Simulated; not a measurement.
# V2F4, PBE +U: a self-consistent calculation at fixed positions

Program: an electronic-structure code (development build), plane waves with its own PAW datasets. The cell is a known structure type with other elements put in, at an estimated volume. It was generated, and needn't be a real material.

## Input

Lengths are in Å, energies in eV and positions fractional. Keys for the starting density, mixing and convergence are left out.

```yaml
crystal:
  lattice:
    - [4.93161348, 0.0, 0.0]
    - [0.0, 4.93161348, 0.0]
    - [0.0, 0.0, 3.24180439]
  atoms:
    - { symbol: V, position: [0.0, 0.0, 0.0], spin: 3.0 }
    - { symbol: V, position: [0.5, 0.5, 0.5], spin: -3.0 }
    - { symbol: F, position: [0.304, 0.304, 0.0] }
    - { symbol: F, position: [0.696, 0.696, 0.0] }
    - { symbol: F, position: [0.804, 0.196, 0.5] }
    - { symbol: F, position: [0.196, 0.804, 0.5] }
kpoints:
  mp_grid: { grid: [4, 4, 6], shift: [0.0, 0.0, 0.0] }
magnetization:
  spin_polarized: true
scf:
  occupations: { method: fermi_dirac, width: 0.0416 }
hamiltonian:
  pseudopotentials: { kind: paw }
  xc: pbe
  hubbard:
    projectors: all-electron-ortho-atomic
    sites: [{ species: V, l: d, u_eff: 4.74 }]
basis:
  ecutwfc: 420
```

## Result

- Free energy: -9059.6701 eV per cell, -1509.9450 eV per atom (its zero depends on the PAW datasets)
- Energy extrapolated to zero smearing: -9059.6701 eV per cell
- Valence electrons: 54
- k-points at the start of the run: 28
- Spin: collinear
- Total spin moment of the cell: about 0.0 μB

Electrons near each atom are the smooth valence density's integral over a sphere (radii in Å: V 1.40, F 0.96). The spheres may overlap, only waves up to 11 Å⁻¹ are summed, and the values aren't ionic charges. The spin moments are the program's own, from other spheres that don't overlap.

| Atom | Electrons | Spin moment, μB |
|---|---|---|
| V 1 | 12.05 | 2.31 |
| V 2 | 12.05 | -2.31 |
| F 3 | 6.76 | -0.01 |
| F 4 | 6.76 | -0.01 |
| F 5 | 6.76 | 0.01 |
| F 6 | 6.76 | 0.01 |

Long-wave Fourier components of the smooth valence density, as its integral over the cell times exp(-iG·r), in electrons:

| h k l | d, Å | Re | Im |
|---|---|---|---|
| 1 1 0 | 3.487 | 20.8 | 0.00 |
| 1 -1 0 | 3.487 | 20.8 | 0.00 |
| 0 1 1 | 2.709 | 8.65 | 0.00 |
| 0 1 -1 | 2.709 | 8.65 | 0.00 |
| 1 0 1 | 2.709 | 8.65 | 0.00 |
| 1 0 -1 | 2.709 | 8.65 | 0.00 |
| 0 2 0 | 2.466 | -0.61 | 0.00 |
| 2 0 0 | 2.466 | -0.61 | 0.00 |
| 1 1 1 | 2.374 | -16.7 | 0.00 |
| 1 1 -1 | 2.374 | -16.7 | 0.00 |
| 1 -1 1 | 2.374 | 16.7 | 0.00 |
| 1 -1 -1 | 2.374 | 16.7 | 0.00 |
| 1 2 0 | 2.205 | 10.5 | 0.00 |
| 1 -2 0 | 2.205 | -10.5 | 0.00 |

This state isn't known to be the ground state.
